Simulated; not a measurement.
# Si2Hf2FO7, r2SCAN: a self-consistent calculation at fixed positions

Program: an electronic-structure code (development build), plane waves with its own PAW datasets. The cell is a crystal's, with a point defect. It was generated, and needn't be a real material.

## Input

Lengths are in Å, energies in eV and positions fractional. Keys for the starting density, mixing and convergence are left out.

```yaml
crystal:
  lattice:
    - [0.012734, 4.844688, -0.024404]
    - [4.761973, 0.012734, 0.012421]
    - [2.373945, 2.455055, -5.249734]
  atoms:
    - { symbol: Si, position: [0.988436, 0.020946, 0.992302] }
    - { symbol: Si, position: [0.733539, 0.255091, 0.49693] }
    - { symbol: Hf, position: [0.526115, 0.492038, 0.996856] }
    - { symbol: Hf, position: [0.272021, 0.753455, 0.493347] }
    - { symbol: F, position: [0.265848, 0.360714, 0.845274] }
    - { symbol: O, position: [0.090739, 0.161115, 0.334864] }
    - { symbol: O, position: [0.89582, 0.827381, 0.832215] }
    - { symbol: O, position: [0.548686, 0.477554, 0.34497] }
    - { symbol: O, position: [0.500408, 0.900383, 0.660358] }
    - { symbol: O, position: [0.639523, 0.09626, 0.163958] }
    - { symbol: O, position: [0.813371, 0.426527, 0.68547] }
    - { symbol: O, position: [0.203838, 0.737393, 0.162127] }
kpoints:
  mp_grid: { grid: [4, 4, 4], shift: [0.5, 0.5, 0.5] }
magnetization:
  spin_polarized: false
scf:
  occupations: { method: fermi_dirac, width: 0.0617 }
  lower_state_search: "off"
hamiltonian:
  pseudopotentials: { kind: paw }
  xc: r2scan
basis:
  ecutwfc: 500
```

## Result

- Free energy: -37547.4073 eV per cell, -3128.9506 eV per atom (its zero depends on the PAW datasets)
- Energy extrapolated to zero smearing: -37547.3784 eV per cell
- Valence electrons: 109
- k-points at the start of the run: 32
- Spin: not polarised

Electrons near each atom are the smooth valence density's integral over a sphere (radii in Å: Si 1.40, Hf 1.40, F 0.96, O 0.95). The spheres may overlap, only waves up to 11 Å⁻¹ are summed, and the values aren't ionic charges.

| Atom | Electrons |
|---|---|
| Si 1 | 4.86 |
| Si 2 | 5.53 |
| Hf 3 | 24.54 |
| Hf 4 | 24.15 |
| F 5 | 6.88 |
| O 6 | 5.82 |
| O 7 | 5.87 |
| O 8 | 5.95 |
| O 9 | 5.89 |
| O 10 | 5.95 |
| O 11 | 5.86 |
| O 12 | 5.77 |

Long-wave Fourier components of the smooth valence density, as its integral over the cell times exp(-iG·r), in electrons:

| h k l | d, Å | Re | Im |
|---|---|---|---|
| 0 0 1 | 5.244 | 1.07 | 0.63 |
| 1 0 1 | 4.415 | -17.5 | 20.8 |
| 1 0 0 | 4.381 | -23.8 | -15.5 |
| 0 1 0 | 4.344 | -18.8 | 15.4 |
| 0 1 1 | 4.327 | -19.5 | -20.8 |
| 1 1 1 | 3.405 | -0.86 | 0.27 |
| 1 -1 0 | 3.387 | 0.62 | -0.57 |
| 1 1 2 | 2.860 | 31.9 | -2.56 |
| 1 -1 1 | 2.859 | 33.5 | -1.84 |
| 1 1 0 | 2.851 | 35.0 | -2.62 |
| 1 0 2 | 2.848 | -11.8 | -9.10 |
| 1 -1 -1 | 2.831 | 33.2 | -7.18 |
| 0 1 -1 | 2.825 | -12.7 | -11.5 |
| 1 0 -1 | 2.821 | -6.46 | 13.5 |

This state isn't known to be the ground state.
